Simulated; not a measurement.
# CH4, BLYP: a self-consistent calculation at fixed positions

Program: an electronic-structure code (development build), plane waves with its own PAW datasets. The system is an isolated atom, molecule or cluster in a periodic box.

## Input

Lengths are in Å, energies in eV and positions fractional. Keys for the starting density, mixing and convergence are left out.

```yaml
crystal:
  lattice:
    - [9.789845, 0.0, 0.0]
    - [0.0, 9.633834, 0.0]
    - [0.0, 0.0, 9.800899]
  atoms:
    - { symbol: C, position: [0.506279145, 0.504864632, 0.486083267] }
    - { symbol: H, position: [0.475480203, 0.428960696, 0.421648694] }
    - { symbol: H, position: [0.422124792, 0.571039304, 0.52122276] }
    - { symbol: H, position: [0.556978247, 0.453347967, 0.578351306] }
    - { symbol: H, position: [0.577875208, 0.56387491, 0.433584687] }
kpoints:
  mp_grid: { grid: [1, 1, 1], shift: [0.0, 0.0, 0.0] }
magnetization:
  spin_polarized: false
scf:
  occupations: { method: fixed }
  lower_state_search: "off"
hamiltonian:
  pseudopotentials: { kind: paw }
  xc: blyp
basis:
  ecutwfc: 420
```

## Result

- Free energy: -316.5201 eV per cell, -63.3040 eV per atom (its zero depends on the PAW datasets)
- Valence electrons: 8
- k-points at the start of the run: 1
- Spin: not polarised

Electrons near each atom are the smooth valence density's integral over a sphere (radii in Å: C 1.06, H 0.66). The spheres may overlap, only waves up to 11 Å⁻¹ are summed, and the values aren't ionic charges.

| Atom | Electrons |
|---|---|
| C 1 | 4.67 |
| H 2 | 0.98 |
| H 3 | 0.86 |
| H 4 | 0.81 |
| H 5 | 0.94 |

Long-wave Fourier components of the smooth valence density, as its integral over the cell times exp(-iG·r), in electrons:

| h k l | d, Å | Re | Im |
|---|---|---|---|
| 0 0 1 | 9.801 | -7.32 | -0.59 |
| 1 0 0 | 9.790 | -7.35 | 0.34 |
| 0 1 0 | 9.634 | -7.33 | 0.21 |
| 1 0 1 | 6.926 | 6.75 | 0.28 |
| 1 0 -1 | 6.926 | 6.71 | -0.83 |
| 0 1 1 | 6.870 | 6.76 | 0.28 |
| 0 1 -1 | 6.870 | 6.68 | -0.76 |
| 1 1 0 | 6.867 | 6.78 | -0.47 |
| 1 -1 0 | 6.867 | 6.71 | -0.18 |
| 1 1 1 | 5.624 | -6.27 | 0.09 |
| 1 1 -1 | 5.624 | -6.19 | 0.80 |
| 1 -1 1 | 5.624 | -6.14 | -0.54 |
| 1 -1 -1 | 5.624 | -6.16 | 0.73 |
| 0 0 2 | 4.900 | 5.61 | 0.97 |

This state isn't known to be the ground state.
